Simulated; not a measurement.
# Nb2Mn2Yb, PBE: a self-consistent calculation at fixed positions

Program: an electronic-structure code (development build), plane waves with its own PAW datasets. The cell is a known structure type with other elements put in, then strained and with its atoms displaced. It was generated, and needn't be a real material.

## Input

Lengths are in Å, energies in eV and positions fractional. Keys for the starting density, mixing and convergence are left out.

```yaml
crystal:
  lattice:
    - [-0.054231, 4.09235, -0.053578]
    - [3.959969, -0.054231, 0.012676]
    - [1.935719, 2.09155, -5.620034]
  atoms:
    - { symbol: Nb, position: [0.350917, 0.365872, 0.197236] }
    - { symbol: Nb, position: [0.615291, 0.61285, 0.743449] }
    - { symbol: Mn, position: [0.768097, 0.240792, 0.494799] }
    - { symbol: Mn, position: [0.273153, 0.746768, 0.486325] }
    - { symbol: Yb, position: [0.017029, 0.935643, 0.973312] }
kpoints:
  mp_grid: { grid: [5, 5, 3], shift: [0.5, 0.0, 0.0] }
magnetization:
  spin_polarized: false
scf:
  occupations: { method: fermi_dirac, width: 0.0573 }
  lower_state_search: "off"
hamiltonian:
  pseudopotentials: { kind: paw }
  xc: pbe
basis:
  ecutwfc: 420
```

## Result

- Free energy: -30694.0561 eV per cell, -6138.8112 eV per atom (its zero depends on the PAW datasets)
- Energy extrapolated to zero smearing: -30694.0183 eV per cell
- Valence electrons: 80
- k-points at the start of the run: 38
- Spin: not polarised

Electrons near each atom are the smooth valence density's integral over a sphere (radii in Å: Nb 1.40, Mn 1.40, Yb 1.40). The spheres may overlap, only waves up to 11 Å⁻¹ are summed, and the values aren't ionic charges.

| Atom | Electrons |
|---|---|
| Nb 1 | 11.63 |
| Nb 2 | 11.82 |
| Mn 3 | 14.82 |
| Mn 4 | 14.72 |
| Yb 5 | 22.17 |

Long-wave Fourier components of the smooth valence density, as its integral over the cell times exp(-iG·r), in electrons:

| h k l | d, Å | Re | Im |
|---|---|---|---|
| 0 0 1 | 5.598 | -2.94 | 2.51 |
| 1 0 1 | 3.874 | 4.72 | -2.99 |
| 1 0 0 | 3.810 | 6.67 | -3.13 |
| 0 1 0 | 3.739 | 5.40 | 6.50 |
| 0 1 1 | 3.726 | 2.72 | 6.64 |
| 1 -1 0 | 2.884 | 6.91 | -3.87 |
| 1 1 1 | 2.807 | 5.74 | 12.1 |
| 0 0 2 | 2.799 | 23.3 | 3.16 |
| 1 0 2 | 2.793 | 20.9 | 6.05 |
| 0 1 -1 | 2.723 | 21.2 | 2.81 |
| 1 0 -1 | 2.722 | 23.3 | -4.98 |
| 0 1 2 | 2.708 | 16.0 | 12.7 |
| 1 -1 1 | 2.587 | 34.8 | -6.55 |
| 1 -1 -1 | 2.540 | 30.4 | -13.6 |

This state isn't known to be the ground state.
